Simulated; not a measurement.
# BiAgSr2Cl6, a composed functional: a self-consistent calculation at fixed positions

Program: an electronic-structure code (development build), plane waves with its own PAW datasets. The cell is a known structure type with other elements put in, at an estimated volume. It was generated, and needn't be a real material.

## Input

Lengths are in Å, energies in eV and positions fractional. Keys for the starting density, mixing and convergence are left out.

```yaml
crystal:
  lattice:
    - [0.0, 5.280712, 5.280712]
    - [5.280712, 0.0, 5.280712]
    - [5.280712, 5.280712, 0.0]
  atoms:
    - { symbol: Bi, position: [0.0, 0.0, 0.0] }
    - { symbol: Ag, position: [0.5, 0.5, 0.5] }
    - { symbol: Sr, position: [0.75, 0.75, 0.75] }
    - { symbol: Sr, position: [0.25, 0.25, 0.25] }
    - { symbol: Cl, position: [0.7522, 0.7522, 0.2478] }
    - { symbol: Cl, position: [0.2478, 0.2478, 0.7522] }
    - { symbol: Cl, position: [0.2478, 0.7522, 0.7522] }
    - { symbol: Cl, position: [0.7522, 0.2478, 0.2478] }
    - { symbol: Cl, position: [0.7522, 0.2478, 0.7522] }
    - { symbol: Cl, position: [0.2478, 0.7522, 0.2478] }
kpoints:
  mp_grid: { grid: [2, 2, 2], shift: [0, 0, 0] }
magnetization:
  spin_polarized: false
scf:
  occupations: { method: cold, width: 0.1164 }
hamiltonian:
  pseudopotentials: { kind: paw }
  xc: { exchange: pbe, correlation: pbe, exx: { coeff: 0.405 } }
basis:
  ecutwfc: 420
```

## Result

The hybrid ran on the mesh above. Its free energy and density were then corrected to a 3×3×3 mesh, by adding the change that a PBE run showed between the two meshes.

- Free energy: -33583.7465 eV per cell, -3358.3746 eV per atom (its zero depends on the PAW datasets)
- Valence electrons: 96
- k-points at the start of the run: 3
- Spin: not polarised

Electrons near each atom are the smooth valence density's integral over a sphere (radii in Å: Bi 1.40, Ag 1.40, Sr 1.40, Cl 1.28). The spheres may overlap, only waves up to 11 Å⁻¹ are summed, and the values aren't ionic charges.

| Atom | Electrons |
|---|---|
| Bi 1 | 12.78 |
| Ag 2 | 18.02 |
| Sr 3 | 7.81 |
| Sr 4 | 7.81 |
| Cl 5 | 6.25 |
| Cl 6 | 6.25 |
| Cl 7 | 6.25 |
| Cl 8 | 6.25 |
| Cl 9 | 6.25 |
| Cl 10 | 6.25 |

Long-wave Fourier components of the smooth valence density, as its integral over the cell times exp(-iG·r), in electrons:

| h k l | d, Å | Re | Im |
|---|---|---|---|
| 0 0 1 | 6.098 | -4.17 | 0.00 |
| 0 1 0 | 6.098 | -4.17 | 0.00 |
| 1 0 0 | 6.098 | -4.17 | 0.00 |
| 1 1 1 | 6.098 | -4.17 | 0.00 |
| 0 1 1 | 5.281 | 25.4 | 0.00 |
| 1 0 1 | 5.281 | 25.4 | 0.00 |
| 1 1 0 | 5.281 | 25.4 | 0.00 |
| 0 1 -1 | 3.734 | 26.1 | 0.00 |
| 1 0 -1 | 3.734 | 26.1 | 0.00 |
| 1 1 2 | 3.734 | 26.1 | 0.00 |
| 1 2 1 | 3.734 | 26.1 | 0.00 |
| 1 -1 0 | 3.734 | 26.1 | 0.00 |
| 2 1 1 | 3.734 | 26.1 | 0.00 |
| 0 1 2 | 3.184 | -5.00 | 0.00 |

This state isn't known to be the ground state.
